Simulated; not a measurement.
# Lu, r2SCAN: a self-consistent calculation at fixed positions

Program: an electronic-structure code (development build), plane waves with its own PAW datasets. The system is an isolated atom, molecule or cluster in a periodic box.

## Input

Lengths are in Å, energies in eV and positions fractional. Keys for the starting density, mixing and convergence are left out.

```yaml
crystal:
  lattice:
    - [9.022487, 0.0, 0.0]
    - [0.0, 11.274725, 0.0]
    - [0.0, 0.0, 10.07779]
  atoms:
    - { symbol: Lu, position: [0.300885, 0.38087, 0.779769] }
kpoints:
  mp_grid: { grid: [1, 1, 1], shift: [0.0, 0.0, 0.0] }
magnetization:
  spin_polarized: false
scf:
  occupations: { method: cold, width: 0.0986 }
  lower_state_search: "off"
hamiltonian:
  pseudopotentials: { kind: paw }
  xc: r2scan
basis:
  ecutwfc: 500
```

## Result

- Free energy: -14738.8503 eV per cell, -14738.8503 eV per atom (its zero depends on the PAW datasets)
- Energy extrapolated to zero smearing: -14738.8343 eV per cell
- Valence electrons: 25
- k-points at the start of the run: 1
- Spin: not polarised

Electrons near each atom are the smooth valence density's integral over a sphere (radii in Å: Lu 1.40). The spheres may overlap, only waves up to 11 Å⁻¹ are summed, and the values aren't ionic charges.

| Atom | Electrons |
|---|---|
| Lu 1 | 22.69 |

Long-wave Fourier components of the smooth valence density, as its integral over the cell times exp(-iG·r), in electrons:

| h k l | d, Å | Re | Im |
|---|---|---|---|
| 0 1 0 | 11.275 | -17.7 | -16.4 |
| 0 0 1 | 10.078 | 4.43 | 23.4 |
| 1 0 0 | 9.023 | -7.39 | -22.3 |
| 0 1 1 | 7.514 | 12.3 | -19.5 |
| 0 1 -1 | 7.514 | -18.5 | 13.7 |
| 1 1 0 | 7.045 | -9.46 | 20.7 |
| 1 -1 0 | 7.045 | 19.9 | 11.0 |
| 1 0 1 | 6.722 | 19.7 | -10.9 |
| 1 0 -1 | 6.722 | -22.3 | 2.98 |
| 1 1 1 | 5.774 | -21.2 | -5.23 |
| 1 1 -1 | 5.774 | 17.8 | 12.6 |
| 1 -1 1 | 5.774 | -6.78 | 20.8 |
| 1 -1 -1 | 5.774 | 13.9 | -16.9 |
| 0 2 0 | 5.637 | 1.61 | 21.8 |

This state isn't known to be the ground state.
